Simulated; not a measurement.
# Ba2S6Ce2, PBE: a self-consistent calculation at fixed positions

Program: an electronic-structure code (development build), plane waves with its own PAW datasets. The cell is a known structure type with other elements put in, at an estimated volume. It was generated, and needn't be a real material.

## Input

Lengths are in Å, energies in eV and positions fractional. Keys for the starting density, mixing and convergence are left out.

```yaml
crystal:
  lattice:
    - [7.12005857, 0.0, 0.0]
    - [3.5481841, 6.1729727, 0.0]
    - [3.5481841, 2.05309075, 5.82154856]
  atoms:
    - { symbol: Ba, position: [0.25, 0.25, 0.25] }
    - { symbol: Ba, position: [0.75, 0.75, 0.75] }
    - { symbol: S, position: [0.79914, 0.70086, 0.25] }
    - { symbol: S, position: [0.25, 0.79914, 0.70086] }
    - { symbol: S, position: [0.70086, 0.25, 0.79914] }
    - { symbol: S, position: [0.20086, 0.29914, 0.75] }
    - { symbol: S, position: [0.75, 0.20086, 0.29914] }
    - { symbol: S, position: [0.29914, 0.75, 0.20086] }
    - { symbol: Ce, position: [0.0, 0.0, 0.0] }
    - { symbol: Ce, position: [0.5, 0.5, 0.5] }
kpoints:
  mp_grid: { grid: [3, 3, 3], shift: [0.5, 0.5, 0.5] }
magnetization:
  spin_polarized: true
scf:
  occupations: { method: methfessel_paxton, width: 0.0185 }
hamiltonian:
  pseudopotentials: { kind: paw }
  xc: pbe
basis:
  ecutwfc: 420
```

## Result

- Free energy: -30480.5627 eV per cell, -3048.0563 eV per atom (its zero depends on the PAW datasets)
- Energy extrapolated to zero smearing: -30480.5627 eV per cell
- Valence electrons: 80
- k-points at the start of the run: 6
- Spin: collinear, with every site's spin moment under 0.01 μB

Electrons near each atom are the smooth valence density's integral over a sphere (radii in Å: Ba 1.40, S 1.32, Ce 1.40). The spheres may overlap, only waves up to 11 Å⁻¹ are summed, and the values aren't ionic charges.

| Atom | Electrons |
|---|---|
| Ba 1 | 7.31 |
| Ba 2 | 7.31 |
| S 3 | 5.47 |
| S 4 | 5.47 |
| S 5 | 5.47 |
| S 6 | 5.47 |
| S 7 | 5.47 |
| S 8 | 5.47 |
| Ce 9 | 9.70 |
| Ce 10 | 9.70 |

Long-wave Fourier components of the smooth valence density, as its integral over the cell times exp(-iG·r), in electrons:

| h k l | d, Å | Re | Im |
|---|---|---|---|
| 1 1 0 | 5.039 | 12.0 | 0.00 |
| 0 1 1 | 5.039 | 12.0 | 0.00 |
| 1 0 1 | 5.039 | 12.0 | 0.00 |
| 1 -1 0 | 3.566 | 13.2 | 0.00 |
| 0 1 -1 | 3.566 | 13.2 | 0.00 |
| 1 0 -1 | 3.566 | 13.2 | 0.00 |
| 1 2 1 | 3.560 | 14.5 | 0.00 |
| 2 1 1 | 3.560 | 14.5 | 0.00 |
| 1 1 2 | 3.560 | 14.5 | 0.00 |
| 0 2 1 | 3.039 | -6.58 | 0.00 |
| 1 2 0 | 3.039 | 6.58 | 0.00 |
| 2 0 1 | 3.039 | 6.58 | 0.00 |
| 2 1 0 | 3.039 | -6.58 | 0.00 |
| 0 1 2 | 3.039 | 6.58 | 0.00 |

This state isn't known to be the ground state. An open f shell has many self-consistent states, and a run often ends in a higher one.
